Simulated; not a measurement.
# Yb2Lu2O4H4, PBE: a self-consistent calculation at fixed positions

Program: an electronic-structure code (development build), plane waves with its own PAW datasets. The cell is a known structure type with other elements put in, at an estimated volume. It was generated, and needn't be a real material.

## Input

Lengths are in Å, energies in eV and positions fractional. Keys for the starting density, mixing and convergence are left out.

```yaml
crystal:
  lattice:
    - [6.137989, 0.0, 0.0]
    - [0.0, 3.505803, 0.0]
    - [-1.726383, 0.0, 6.270593]
  atoms:
    - { symbol: Yb, position: [0.28036, 0.25, 0.10779] }
    - { symbol: Yb, position: [0.71964, 0.75, 0.89221] }
    - { symbol: Lu, position: [0.2279, 0.75, 0.4242] }
    - { symbol: Lu, position: [0.7721, 0.25, 0.5758] }
    - { symbol: O, position: [0.1049, 0.75, 0.9072] }
    - { symbol: O, position: [0.8951, 0.25, 0.0928] }
    - { symbol: H, position: [0.13, 0.75, 0.7655] }
    - { symbol: H, position: [0.87, 0.25, 0.2345] }
    - { symbol: O, position: [0.5411, 0.75, 0.1587] }
    - { symbol: O, position: [0.4589, 0.25, 0.8413] }
    - { symbol: H, position: [0.6459, 0.75, 0.3005] }
    - { symbol: H, position: [0.3541, 0.25, 0.6995] }
kpoints:
  mp_grid: { grid: [3, 5, 3], shift: [0.0, 0.0, 0.0] }
magnetization:
  spin_polarized: false
scf:
  occupations: { method: gaussian, width: 0.093 }
  lower_state_search: "off"
hamiltonian:
  pseudopotentials: { kind: paw }
  xc: pbe
basis:
  ecutwfc: 420
```

## Result

- Free energy: -59389.1961 eV per cell, -4949.0997 eV per atom (its zero depends on the PAW datasets)
- Energy extrapolated to zero smearing: -59389.1829 eV per cell
- Valence electrons: 126
- k-points at the start of the run: 15
- Spin: not polarised

Electrons near each atom are the smooth valence density's integral over a sphere (radii in Å: Yb 1.40, Lu 1.40, O 0.95, H 0.66). The spheres may overlap, only waves up to 11 Å⁻¹ are summed, and the values aren't ionic charges.

| Atom | Electrons |
|---|---|
| Yb 1 | 22.44 |
| Yb 2 | 22.44 |
| Lu 3 | 23.01 |
| Lu 4 | 23.01 |
| O 5 | 5.89 |
| O 6 | 5.89 |
| H 7 | 1.06 |
| H 8 | 1.06 |
| O 9 | 5.87 |
| O 10 | 5.87 |
| H 11 | 1.07 |
| H 12 | 1.07 |

Long-wave Fourier components of the smooth valence density, as its integral over the cell times exp(-iG·r), in electrons:

| h k l | d, Å | Re | Im |
|---|---|---|---|
| 0 0 1 | 6.271 | 8.70 | 0.00 |
| 1 0 0 | 5.918 | -3.86 | 0.00 |
| 1 0 -1 | 5.020 | 26.9 | 0.00 |
| 1 0 1 | 3.827 | -41.7 | 0.00 |
| 1 0 -2 | 3.136 | 4.74 | 0.00 |
| 0 0 2 | 3.135 | 25.8 | 0.00 |
| 0 1 1 | 3.060 | -2.52 | 0.00 |
| 0 1 -1 | 3.060 | 2.52 | 0.00 |
| 1 1 0 | 3.016 | 4.53 | 0.00 |
| 1 -1 0 | 3.016 | -4.53 | 0.00 |
| 2 0 -1 | 3.001 | 6.92 | 0.00 |
| 2 0 0 | 2.959 | -53.5 | 0.00 |
| 1 1 -1 | 2.874 | -43.9 | 0.00 |
| 1 -1 -1 | 2.874 | 43.9 | 0.00 |

This state isn't known to be the ground state.
